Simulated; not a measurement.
# F2Se2K2, PBE: a self-consistent calculation at fixed positions

Program: an electronic-structure code (development build), plane waves with its own PAW datasets. The cell is a known structure type with other elements put in, then strained and with its atoms displaced. It was generated, and needn't be a real material.

## Input

Lengths are in Å, energies in eV and positions fractional. Keys for the starting density, mixing and convergence are left out.

```yaml
crystal:
  lattice:
    - [4.286869, 0.016696, -0.01832]
    - [0.016696, 4.236184, 0.003961]
    - [-0.031884, 0.006893, 7.406296]
  atoms:
    - { symbol: F, position: [0.791019, 0.249136, 0.998304] }
    - { symbol: F, position: [0.255704, 0.769898, 0.984088] }
    - { symbol: Se, position: [0.415739, 0.251997, 0.631536] }
    - { symbol: Se, position: [0.806585, 0.695552, 0.382339] }
    - { symbol: K, position: [0.207376, 0.250413, 0.241891] }
    - { symbol: K, position: [0.723143, 0.77465, 0.765245] }
kpoints:
  mp_grid: { grid: [4, 4, 3], shift: [0.0, 0.5, 0.0] }
magnetization:
  spin_polarized: false
scf:
  occupations: { method: fermi_dirac }
  lower_state_search: "off"
hamiltonian:
  pseudopotentials: { kind: paw }
  xc: pbe
basis:
  ecutwfc: 420
```

## Result

- Free energy: -15628.7962 eV per cell, -2604.7994 eV per atom (its zero depends on the PAW datasets)
- Energy extrapolated to zero smearing: -15628.6689 eV per cell
- Valence electrons: 64
- k-points at the start of the run: 24
- Spin: not polarised

Electrons near each atom are the smooth valence density's integral over a sphere (radii in Å: F 0.96, Se 1.40, K 1.40). The spheres may overlap, only waves up to 11 Å⁻¹ are summed, and the values aren't ionic charges.

| Atom | Electrons |
|---|---|
| F 1 | 6.57 |
| F 2 | 6.56 |
| Se 3 | 14.64 |
| Se 4 | 14.65 |
| K 5 | 7.91 |
| K 6 | 8.03 |

Long-wave Fourier components of the smooth valence density, as its integral over the cell times exp(-iG·r), in electrons:

| h k l | d, Å | Re | Im |
|---|---|---|---|
| 0 0 1 | 7.406 | -6.08 | 1.66 |
| 1 0 0 | 4.287 | -4.66 | 5.59 |
| 0 1 0 | 4.236 | -2.72 | -0.83 |
| 1 0 -1 | 3.724 | 4.22 | 8.98 |
| 0 0 2 | 3.703 | 0.63 | 1.83 |
| 1 0 1 | 3.696 | 6.32 | -17.2 |
| 0 1 1 | 3.680 | 8.21 | 3.58 |
| 0 1 -1 | 3.674 | -0.30 | -3.67 |
| 1 1 0 | 3.025 | -15.5 | 5.91 |
| 1 -1 0 | 3.001 | 12.7 | -12.3 |
| 1 0 -2 | 2.814 | 17.1 | -11.1 |
| 1 1 -1 | 2.805 | 28.5 | -12.1 |
| 1 1 1 | 2.796 | 13.1 | -4.73 |
| 0 1 2 | 2.791 | -22.4 | -1.34 |

This state isn't known to be the ground state.
